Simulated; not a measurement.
# Sb2Ag2Mg2, r2SCAN: a self-consistent calculation at fixed positions

Program: an electronic-structure code (development build), plane waves with its own PAW datasets. The cell is a slab in vacuum. It was generated, and needn't be a real material.

## Input

Lengths are in Å, energies in eV and positions fractional. Keys for the starting density, mixing and convergence are left out.

```yaml
crystal:
  lattice:
    - [6.328325, 0.0, 0.0]
    - [0.055224, 6.95723, 0.0]
    - [0.0, 0.0, 15.452981]
  atoms:
    - { symbol: Sb, position: [0.629205, 0.729557, 0.146323] }
    - { symbol: Sb, position: [0.138889, 0.244023, 0.142317] }
    - { symbol: Ag, position: [0.371281, 0.006794, 0.050155] }
    - { symbol: Ag, position: [0.871474, 0.006544, 0.053625] }
    - { symbol: Mg, position: [0.619968, 0.328163, 0.148644] }
    - { symbol: Mg, position: [0.121094, 0.683053, 0.140861] }
kpoints:
  mp_grid: { grid: [3, 3, 1], shift: [0.5, 0.0, 0.0] }
magnetization:
  spin_polarized: false
scf:
  occupations: { method: cold, width: 0.0234 }
  lower_state_search: "off"
hamiltonian:
  pseudopotentials: { kind: paw }
  xc: r2scan
basis:
  ecutwfc: 500
```

## Result

- Free energy: -32056.3978 eV per cell, -5342.7330 eV per atom (its zero depends on the PAW datasets)
- Energy extrapolated to zero smearing: -32056.3980 eV per cell
- Valence electrons: 88
- k-points at the start of the run: 5
- Spin: not polarised

Electrons near each atom are the smooth valence density's integral over a sphere (radii in Å: Sb 1.40, Ag 1.40, Mg 1.40). The spheres may overlap, only waves up to 11 Å⁻¹ are summed, and the values aren't ionic charges.

| Atom | Electrons |
|---|---|
| Sb 1 | 13.08 |
| Sb 2 | 13.11 |
| Ag 3 | 18.00 |
| Ag 4 | 17.98 |
| Mg 5 | 8.67 |
| Mg 6 | 8.61 |

Long-wave Fourier components of the smooth valence density, as the integral over the cell of the density times exp(-iG·r), in electrons:

| h k l | d, Å | Re | Im |
|---|---|---|---|
| 0 0 1 | 15.453 | 65.4 | -50.5 |
| 0 0 2 | 7.726 | 17.1 | -65.9 |
| 0 1 0 | 6.957 | 25.6 | -1.26 |
| 0 1 1 | 6.344 | 26.5 | -5.17 |
| 0 1 -1 | 6.344 | 27.1 | 2.73 |
| 1 0 0 | 6.328 | -0.63 | -0.59 |
| 1 0 1 | 5.856 | 0.08 | -0.28 |
| 1 0 -1 | 5.856 | -0.18 | -1.43 |
| 0 1 2 | 5.170 | 27.3 | -12.6 |
| 0 1 -2 | 5.170 | 28.5 | 10.5 |
| 0 0 3 | 5.151 | -19.6 | -44.0 |
| 1 0 2 | 4.896 | 0.47 | -1.21 |
| 1 0 -2 | 4.896 | 1.17 | -1.12 |
| 1 1 0 | 4.700 | -5.94 | -6.96 |

This state isn't known to be the ground state.
